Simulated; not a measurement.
# Sn2N4S4C4, PBE: a self-consistent calculation at fixed positions

Program: an electronic-structure code (development build), plane waves with its own PAW datasets. The cell matches entry 4031450 of the Crystallography Open Database, at 0.976 times its volume per atom.

## Input

Lengths are in Å, energies in eV and positions fractional. Keys for the starting density, mixing and convergence are left out.

```yaml
crystal:
  lattice:
    - [5.61939523, 0.0, 0.0]
    - [-0.28371746, 4.87611738, 0.0]
    - [1.8723448, 1.32625663, 9.89705942]
  atoms:
    - { symbol: Sn, position: [0.1862, 0.1712, 0.2562] }
    - { symbol: Sn, position: [0.8138, 0.8288, 0.7438] }
    - { symbol: "N", position: [0.775, 0.083, 0.907] }
    - { symbol: "N", position: [0.225, 0.917, 0.093] }
    - { symbol: "N", position: [0.413, 0.863, 0.348] }
    - { symbol: "N", position: [0.587, 0.137, 0.652] }
    - { symbol: S, position: [0.8602, 0.7348, 0.4042] }
    - { symbol: S, position: [0.1398, 0.2652, 0.5958] }
    - { symbol: C, position: [0.597, 0.814, 0.371] }
    - { symbol: C, position: [0.403, 0.186, 0.629] }
    - { symbol: C, position: [0.747, 0.203, 0.999] }
    - { symbol: C, position: [0.253, 0.797, 0.001] }
    - { symbol: S, position: [0.7159, 0.3773, 0.1245] }
    - { symbol: S, position: [0.2841, 0.6227, 0.8755] }
kpoints:
  mp_grid: { grid: [3, 4, 2], shift: [0.0, 0.5, 0.0] }
magnetization:
  spin_polarized: false
scf:
  occupations: { method: fermi_dirac }
hamiltonian:
  pseudopotentials: { kind: paw }
  xc: pbe
basis:
  ecutwfc: 420
```

## Result

- Free energy: -18193.7285 eV per cell, -1299.5520 eV per atom (its zero depends on the PAW datasets)
- Energy extrapolated to zero smearing: -18193.7285 eV per cell
- Valence electrons: 88
- k-points at the start of the run: 12
- Spin: not polarised

Electrons near each atom are the smooth valence density's integral over a sphere (radii in Å: Sn 1.40, N 1.02, S 1.32, C 1.06). The spheres may overlap, only waves up to 11 Å⁻¹ are summed, and the values aren't ionic charges.

| Atom | Electrons |
|---|---|
| Sn 1 | 12.08 |
| Sn 2 | 12.08 |
| N 3 | 5.43 |
| N 4 | 5.43 |
| N 5 | 5.45 |
| N 6 | 5.45 |
| S 7 | 5.65 |
| S 8 | 5.65 |
| C 9 | 5.00 |
| C 10 | 5.00 |
| C 11 | 4.97 |
| C 12 | 4.97 |
| S 13 | 5.69 |
| S 14 | 5.69 |

Long-wave Fourier components of the smooth valence density, as its integral over the cell times exp(-iG·r), in electrons:

| h k l | d, Å | Re | Im |
|---|---|---|---|
| 0 0 1 | 9.897 | 2.56 | 0.00 |
| 1 0 0 | 5.505 | 1.23 | 0.00 |
| 1 0 1 | 5.261 | -13.8 | 0.00 |
| 0 0 2 | 4.949 | -12.1 | 0.00 |
| 0 1 0 | 4.833 | 20.6 | 0.00 |
| 0 1 1 | 4.590 | -7.36 | 0.00 |
| 1 0 -1 | 4.459 | 18.3 | 0.00 |
| 0 1 -1 | 4.132 | 5.18 | 0.00 |
| 1 0 2 | 4.094 | -6.45 | 0.00 |
| 1 -1 0 | 3.789 | 5.87 | 0.00 |
| 0 1 2 | 3.713 | -23.5 | 0.00 |
| 1 -1 1 | 3.573 | -17.4 | 0.00 |
| 1 1 1 | 3.545 | -4.56 | 0.00 |
| 1 -1 -1 | 3.505 | -4.33 | 0.00 |

This state isn't known to be the ground state.
